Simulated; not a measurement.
# Tm2N2, PBE: a self-consistent calculation at fixed positions

Program: an electronic-structure code (development build), plane waves with its own PAW datasets. The cell is a known structure type with other elements put in, at an estimated volume. It was generated, and needn't be a real material.

## Input

Lengths are in Å, energies in eV and positions fractional. Keys for the starting density, mixing and convergence are left out.

```yaml
crystal:
  lattice:
    - [4.90801528, 2.45400764, 2.45400764]
    - [2.45400764, 4.90801528, 2.45400764]
    - [2.45400764, 2.45400764, 4.90801528]
  atoms:
    - { symbol: Tm, position: [0.0, 0.0, 0.0], spin: 2.0 }
    - { symbol: Tm, position: [0.5, 0.5, 0.5], spin: -2.0 }
    - { symbol: "N", position: [0.25, 0.25, 0.25] }
    - { symbol: "N", position: [0.75, 0.75, 0.75] }
kpoints:
  mp_grid: { grid: [6, 6, 6], shift: [0.5, 0.5, 0.5] }
magnetization:
  spin_polarized: true
scf:
  occupations: { method: fermi_dirac, width: 0.0241 }
hamiltonian:
  pseudopotentials: { kind: paw }
  xc: pbe
basis:
  ecutwfc: 420
```

## Result

- Free energy: -26596.3491 eV per cell, -6649.0873 eV per atom (its zero depends on the PAW datasets)
- Energy extrapolated to zero smearing: -26596.3421 eV per cell
- Valence electrons: 56
- k-points at the start of the run: 108 (the crystal's symmetry wasn't imposed)
- Spin: collinear
- Total spin moment of the cell: about 0.0 μB

Electrons near each atom are the smooth valence density's integral over a sphere (radii in Å: Tm 1.40, N 1.02). The spheres may overlap, only waves up to 11 Å⁻¹ are summed, and the values aren't ionic charges. The spin moments are the program's own, from other spheres that don't overlap.

| Atom | Electrons | Spin moment, μB |
|---|---|---|
| Tm 1 | 20.85 | 1.70 |
| Tm 2 | 20.85 | -1.70 |
| N 3 | 4.75 | 0.00 |
| N 4 | 4.75 | 0.00 |

Long-wave Fourier components of the smooth valence density, as its integral over the cell times exp(-iG·r), in electrons:

| h k l | d, Å | Re | Im |
|---|---|---|---|
| 0 1 1 | 2.834 | 23.7 | 0.00 |
| 1 1 0 | 2.834 | 23.7 | 0.00 |
| 2 2 2 | 2.834 | 23.7 | 0.00 |
| 1 0 1 | 2.834 | 23.7 | 0.00 |
| 1 2 1 | 2.454 | 33.2 | 0.00 |
| 1 1 2 | 2.454 | 33.2 | 0.00 |
| 2 1 1 | 2.454 | 33.2 | 0.00 |
| 0 1 -1 | 1.735 | 22.6 | 0.00 |
| 1 0 -1 | 1.735 | 22.6 | 0.00 |
| 1 -1 0 | 1.735 | 22.6 | 0.00 |
| 2 3 3 | 1.735 | 22.6 | 0.00 |
| 3 2 3 | 1.735 | 22.6 | 0.00 |
| 3 3 2 | 1.735 | 22.6 | 0.00 |
| 1 2 3 | 1.480 | 13.9 | 0.00 |

This state isn't known to be the ground state. An open f shell has many self-consistent states, and a run often ends in a higher one.
